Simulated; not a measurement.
# Ni2Pb4H4, r2SCAN: a self-consistent calculation at fixed positions

Program: an electronic-structure code (development build), plane waves with its own PAW datasets. The cell is a known structure type with other elements put in, at an estimated volume. It was generated, and needn't be a real material.

## Input

Lengths are in Å, energies in eV and positions fractional. Keys for the starting density, mixing and convergence are left out.

```yaml
crystal:
  lattice:
    - [3.785624, 0.0, 0.0]
    - [1.892812, -6.803488, 0.0]
    - [0.0, 0.0, -6.751979]
  atoms:
    - { symbol: Ni, position: [0.182, 0.636, 0.75] }
    - { symbol: Ni, position: [0.818, 0.364, 0.25] }
    - { symbol: Pb, position: [0.5583, 0.8834, 0.7466] }
    - { symbol: Pb, position: [0.4417, 0.1166, 0.2466] }
    - { symbol: Pb, position: [0.7994, 0.4012, 0.8033] }
    - { symbol: Pb, position: [0.2006, 0.5988, 0.3033] }
    - { symbol: H, position: [0.5058, 0.9884, 0.5882] }
    - { symbol: H, position: [0.4942, 0.0116, 0.0882] }
    - { symbol: H, position: [0.9001, 0.1998, 0.8086] }
    - { symbol: H, position: [0.0999, 0.8002, 0.3086] }
kpoints:
  mp_grid: { grid: [5, 3, 3], shift: [0.5, 0.5, 0.0] }
magnetization:
  spin_polarized: false
scf:
  occupations: { method: cold, width: 0.1656 }
  lower_state_search: "off"
hamiltonian:
  pseudopotentials: { kind: paw }
  xc: r2scan
basis:
  ecutwfc: 500
```

## Result

- Free energy: -59421.7906 eV per cell, -5942.1791 eV per atom (its zero depends on the PAW datasets)
- Energy extrapolated to zero smearing: -59421.7908 eV per cell
- Valence electrons: 96
- k-points at the start of the run: 16
- Spin: not polarised

Electrons near each atom are the smooth valence density's integral over a sphere (radii in Å: Ni 1.38, Pb 1.40, H 0.66). The spheres may overlap, only waves up to 11 Å⁻¹ are summed, and the values aren't ionic charges.

| Atom | Electrons |
|---|---|
| Ni 1 | 17.78 |
| Ni 2 | 17.78 |
| Pb 3 | 12.55 |
| Pb 4 | 12.55 |
| Pb 5 | 12.50 |
| Pb 6 | 12.50 |
| H 7 | 1.04 |
| H 8 | 1.04 |
| H 9 | 0.92 |
| H 10 | 0.92 |

Long-wave Fourier components of the smooth valence density, as its integral over the cell times exp(-iG·r), in electrons:

| h k l | d, Å | Re | Im |
|---|---|---|---|
| 0 1 0 | 6.803 | -21.6 | 0.00 |
| 0 1 1 | 4.793 | -25.4 | -4.98 |
| 0 1 -1 | 4.793 | 25.4 | -4.98 |
| 1 0 0 | 3.647 | 0.85 | 0.00 |
| 1 1 0 | 3.647 | 0.85 | 0.00 |
| 0 2 0 | 3.402 | 3.64 | 0.00 |
| 0 0 2 | 3.376 | -59.1 | 9.39 |
| 1 0 1 | 3.209 | 4.80 | 5.24 |
| 1 0 -1 | 3.209 | -4.80 | 5.24 |
| 1 1 1 | 3.209 | -4.80 | -5.24 |
| 1 1 -1 | 3.209 | 4.80 | -5.24 |
| 0 2 1 | 3.038 | -0.74 | 4.04 |
| 0 2 -1 | 3.038 | 0.74 | 4.04 |
| 0 1 2 | 3.024 | 16.9 | -9.03 |

This state isn't known to be the ground state.
